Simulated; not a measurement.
# Te4YRhBr, PBE: a self-consistent calculation at fixed positions

Program: an electronic-structure code (development build), plane waves with its own PAW datasets. The cell is a crystal's, with a point defect. It was generated, and needn't be a real material.

## Input

Lengths are in Å, energies in eV and positions fractional. Keys for the starting density, mixing and convergence are left out.

```yaml
crystal:
  lattice:
    - [5.054126, -0.06961, -0.000697]
    - [-0.06961, 4.941286, 0.03557]
    - [-0.001128, 0.057606, 8.164667]
  atoms:
    - { symbol: Te, position: [0.524228, 0.508182, 0.001549] }
    - { symbol: "Y", position: [0.981568, 0.002421, 0.985251] }
    - { symbol: Rh, position: [0.004122, 0.065352, 0.449165] }
    - { symbol: Te, position: [0.481953, 0.977969, 0.276243] }
    - { symbol: Te, position: [0.953081, 0.500366, 0.308236] }
    - { symbol: Te, position: [0.492631, 0.053506, 0.665278] }
    - { symbol: Br, position: [0.026446, 0.436338, 0.739325] }
kpoints:
  mp_grid: { grid: [4, 4, 3], shift: [0.5, 0.0, 0.0] }
magnetization:
  spin_polarized: false
scf:
  occupations: { method: fermi_dirac }
  lower_state_search: "off"
hamiltonian:
  pseudopotentials: { kind: paw }
  xc: pbe
basis:
  ecutwfc: 420
```

## Result

- Free energy: -40955.5663 eV per cell, -5850.7952 eV per atom (its zero depends on the PAW datasets)
- Energy extrapolated to zero smearing: -40955.4614 eV per cell
- Valence electrons: 99
- k-points at the start of the run: 24
- Spin: not polarised

Electrons near each atom are the smooth valence density's integral over a sphere (radii in Å: Te 1.40, Y 1.40, Rh 1.40, Br 1.40). The spheres may overlap, only waves up to 11 Å⁻¹ are summed, and the values aren't ionic charges.

| Atom | Electrons |
|---|---|
| Te 1 | 13.97 |
| Y 2 | 8.65 |
| Rh 3 | 16.09 |
| Te 4 | 13.97 |
| Te 5 | 14.08 |
| Te 6 | 13.96 |
| Br 7 | 6.06 |

Long-wave Fourier components of the smooth valence density, as its integral over the cell times exp(-iG·r), in electrons:

| h k l | d, Å | Re | Im |
|---|---|---|---|
| 0 0 1 | 8.164 | -6.43 | -13.5 |
| 1 0 0 | 5.053 | 0.97 | 3.37 |
| 0 1 0 | 4.939 | 15.2 | -9.52 |
| 1 0 1 | 4.296 | -10.9 | -6.02 |
| 1 0 -1 | 4.296 | -16.8 | 10.6 |
| 0 1 1 | 4.253 | -14.4 | 9.34 |
| 0 1 -1 | 4.200 | -24.5 | 5.39 |
| 0 0 2 | 4.082 | -0.79 | 9.57 |
| 1 -1 0 | 3.582 | -6.03 | -0.50 |
| 1 1 0 | 3.484 | -6.79 | -10.1 |
| 1 -1 -1 | 3.293 | 15.2 | -6.63 |
| 1 -1 1 | 3.268 | 15.6 | 3.54 |
| 1 1 1 | 3.216 | 7.01 | 7.34 |
| 1 1 -1 | 3.193 | 23.5 | -1.02 |

This state isn't known to be the ground state.
